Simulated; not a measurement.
# Ga2IrLi, PBE: a self-consistent calculation at fixed positions

Program: an electronic-structure code (development build), plane waves with its own PAW datasets. The cell is a known structure type with other elements put in, at an estimated volume. It was generated, and needn't be a real material.

## Input

Lengths are in Å, energies in eV and positions fractional. Keys for the starting density, mixing and convergence are left out.

```yaml
crystal:
  lattice:
    - [0.0, 3.102276, 3.102276]
    - [3.102276, 0.0, 3.102276]
    - [3.102276, 3.102276, 0.0]
  atoms:
    - { symbol: Ga, position: [0.25, 0.25, 0.25] }
    - { symbol: Ga, position: [0.75, 0.75, 0.75] }
    - { symbol: Ir, position: [0.0, 0.0, 0.0] }
    - { symbol: Li, position: [0.5, 0.5, 0.5] }
kpoints:
  mp_grid: { grid: [5, 5, 5], shift: [0.0, 0.0, 0.0] }
magnetization:
  spin_polarized: false
scf:
  occupations: { method: fermi_dirac, width: 0.0922 }
  lower_state_search: "off"
hamiltonian:
  pseudopotentials: { kind: paw }
  xc: pbe
basis:
  ecutwfc: 420
```

## Result

- Free energy: -19707.9061 eV per cell, -4926.9765 eV per atom (its zero depends on the PAW datasets)
- Energy extrapolated to zero smearing: -19707.8732 eV per cell
- Valence electrons: 46
- k-points at the start of the run: 10
- Spin: not polarised

Electrons near each atom are the smooth valence density's integral over a sphere (radii in Å: Ga 1.40, Ir 1.40, Li 1.40). The spheres may overlap, only waves up to 11 Å⁻¹ are summed, and the values aren't ionic charges.

| Atom | Electrons |
|---|---|
| Ga 1 | 12.14 |
| Ga 2 | 12.14 |
| Ir 3 | 15.88 |
| Li 4 | 2.84 |

Long-wave Fourier components of the smooth valence density, as the integral over the cell of the density times exp(-iG·r), in electrons:

| h k l | d, Å | Re | Im |
|---|---|---|---|
| 0 0 1 | 3.582 | 9.57 | 0.00 |
| 0 1 0 | 3.582 | 9.57 | 0.00 |
| 1 0 0 | 3.582 | 9.57 | 0.00 |
| 1 1 1 | 3.582 | 9.57 | 0.00 |
| 0 1 1 | 3.102 | -6.25 | 0.00 |
| 1 0 1 | 3.102 | -6.25 | 0.00 |
| 1 1 0 | 3.102 | -6.25 | 0.00 |
| 0 1 -1 | 2.194 | 23.0 | 0.00 |
| 1 0 -1 | 2.194 | 23.0 | 0.00 |
| 1 1 2 | 2.194 | 23.0 | 0.00 |
| 1 2 1 | 2.194 | 23.0 | 0.00 |
| 1 -1 0 | 2.194 | 23.0 | 0.00 |
| 2 1 1 | 2.194 | 23.0 | 0.00 |
| 0 1 2 | 1.871 | 3.51 | 0.00 |

This state isn't known to be the ground state.
